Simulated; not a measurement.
# Zn4Th, a composed functional: a self-consistent calculation at fixed positions

Program: an electronic-structure code (development build), plane waves with its own PAW datasets. The cell matches entry 1527751 of the Crystallography Open Database, at 1.015 times its volume per atom.

## Input

Lengths are in Å, energies in eV and positions fractional. Keys for the starting density, mixing and convergence are left out.

```yaml
crystal:
  lattice:
    - [-2.14077218, 2.14077218, 5.22629827]
    - [2.14077218, -2.14077218, 5.22629827]
    - [2.14077218, 2.14077218, -5.22629827]
  atoms:
    - { symbol: Zn, position: [0.38, 0.38, 0.0] }
    - { symbol: Zn, position: [0.62, 0.62, 0.0] }
    - { symbol: Zn, position: [0.75, 0.25, 0.5] }
    - { symbol: Zn, position: [0.25, 0.75, 0.5] }
    - { symbol: Th, position: [0.0, 0.0, 0.0] }
kpoints:
  mp_grid: { grid: [5, 5, 6], shift: [0.0, 0.0, 0.0] }
magnetization:
  spin_polarized: false
scf:
  occupations: { method: cold, width: 0.011 }
  lower_state_search: "off"
hamiltonian:
  pseudopotentials: { kind: paw }
  xc: { exchange: r2scan, correlation: pbe }
basis:
  ecutwfc: 500
```

## Result

- Free energy: -26544.1594 eV per cell, -5308.8319 eV per atom (its zero depends on the PAW datasets)
- Energy extrapolated to zero smearing: -26544.1593 eV per cell
- Valence electrons: 60
- k-points at the start of the run: 48
- Spin: not polarised

Electrons near each atom are the smooth valence density's integral over a sphere (radii in Å: Zn 1.40, Th 1.40). The spheres may overlap, only waves up to 11 Å⁻¹ are summed, and the values aren't ionic charges.

| Atom | Electrons |
|---|---|
| Zn 1 | 11.51 |
| Zn 2 | 11.51 |
| Zn 3 | 11.39 |
| Zn 4 | 11.39 |
| Th 5 | 8.36 |

Long-wave Fourier components of the smooth valence density, as its integral over the cell times exp(-iG·r), in electrons:

| h k l | d, Å | Re | Im |
|---|---|---|---|
| 1 1 -1 | 5.226 | -11.8 | 0.00 |
| 0 1 0 | 3.962 | -8.22 | 0.00 |
| 0 1 -1 | 3.962 | -8.21 | 0.00 |
| 1 0 0 | 3.962 | -8.22 | 0.00 |
| 1 0 -1 | 3.962 | -8.21 | 0.00 |
| 0 0 1 | 3.027 | 3.62 | 0.00 |
| 1 -1 0 | 3.027 | 3.62 | 0.00 |
| 1 2 -1 | 2.703 | 13.1 | 0.00 |
| 1 2 -2 | 2.703 | 13.0 | 0.00 |
| 2 1 -2 | 2.703 | 13.0 | 0.00 |
| 2 1 -1 | 2.703 | 13.1 | 0.00 |
| 0 2 -1 | 2.620 | 19.2 | 0.00 |
| 1 1 0 | 2.620 | 19.2 | 0.00 |
| 2 0 -1 | 2.620 | 19.2 | 0.00 |

This state isn't known to be the ground state.
